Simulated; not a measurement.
# Ca4Au4Pb2, PBE with spin-orbit coupling: a self-consistent calculation at fixed positions

Program: an electronic-structure code (development build), plane waves with its own PAW datasets. The cell is a crystal's, with a point defect. It was generated, and needn't be a real material.

## Input

Lengths are in Å, energies in eV and positions fractional. Keys for the starting density, mixing and convergence are left out.

```yaml
crystal:
  lattice:
    - [7.819599, 0.039265, 0.177851]
    - [0.039265, 7.633236, 0.09554]
    - [0.084642, 0.045469, 3.855491]
  atoms:
    - { symbol: Ca, position: [0.227612, 0.623036, 0.475789] }
    - { symbol: Ca, position: [0.283218, 0.177543, 0.482781] }
    - { symbol: Ca, position: [0.857438, 0.359099, 0.519247] }
    - { symbol: Ca, position: [0.684719, 0.850265, 0.587349] }
    - { symbol: Au, position: [0.638827, 0.12943, 0.02801] }
    - { symbol: Au, position: [0.86201, 0.647078, 0.04013] }
    - { symbol: Au, position: [0.367395, 0.875492, 0.979703] }
    - { symbol: Pb, position: [0.147821, 0.354042, 0.003461] }
    - { symbol: Pb, position: [0.984003, 0.9884, 0.038444] }
    - { symbol: Au, position: [0.486232, 0.50798, 0.981086] }
kpoints:
  mp_grid: { grid: [3, 3, 5], shift: [0.0, 0.5, 0.0] }
magnetization:
  noncollinear: true
  spin_orbit: true
scf:
  occupations: { method: gaussian, width: 0.0162 }
hamiltonian:
  pseudopotentials: { kind: paw_fr }
  xc: pbe
basis:
  ecutwfc: 420
```

## Result

- Free energy: -83907.5405 eV per cell, -8390.7541 eV per atom (its zero depends on the PAW datasets)
- Energy extrapolated to zero smearing: -83907.5401 eV per cell
- Valence electrons: 144
- k-points at the start of the run: 23
- Spin: spinor wavefunctions, with every site's spin moment under 0.01 μB

Electrons near each atom are the smooth valence density's integral over a sphere (radii in Å: Ca 1.40, Au 1.40, Pb 1.40). The spheres may overlap, only waves up to 11 Å⁻¹ are summed, and the values aren't ionic charges.

| Atom | Electrons |
|---|---|
| Ca 1 | 8.63 |
| Ca 2 | 8.79 |
| Ca 3 | 8.57 |
| Ca 4 | 8.63 |
| Au 5 | 17.86 |
| Au 6 | 17.93 |
| Au 7 | 17.88 |
| Pb 8 | 12.55 |
| Pb 9 | 12.17 |
| Au 10 | 17.77 |

Long-wave Fourier components of the smooth valence density, as its integral over the cell times exp(-iG·r), in electrons:

| h k l | d, Å | Re | Im |
|---|---|---|---|
| 1 0 0 | 7.814 | -7.86 | 1.09 |
| 0 1 0 | 7.631 | -1.58 | 3.98 |
| 1 1 0 | 5.485 | -6.88 | 1.91 |
| 1 -1 0 | 5.434 | -2.38 | 4.54 |
| 2 0 0 | 3.907 | -4.52 | 11.8 |
| 0 0 1 | 3.852 | 48.0 | -2.37 |
| 0 2 0 | 3.816 | 8.84 | -3.50 |
| 1 0 1 | 3.517 | -9.31 | -1.08 |
| 2 1 0 | 3.491 | -28.1 | -6.34 |
| 0 1 1 | 3.472 | 0.71 | 6.14 |
| 2 -1 0 | 3.464 | 19.8 | -7.97 |
| 1 2 0 | 3.441 | 7.49 | -0.28 |
| 1 -2 0 | 3.416 | -21.3 | -1.56 |
| 0 1 -1 | 3.406 | 5.28 | 6.18 |

This state isn't known to be the ground state.
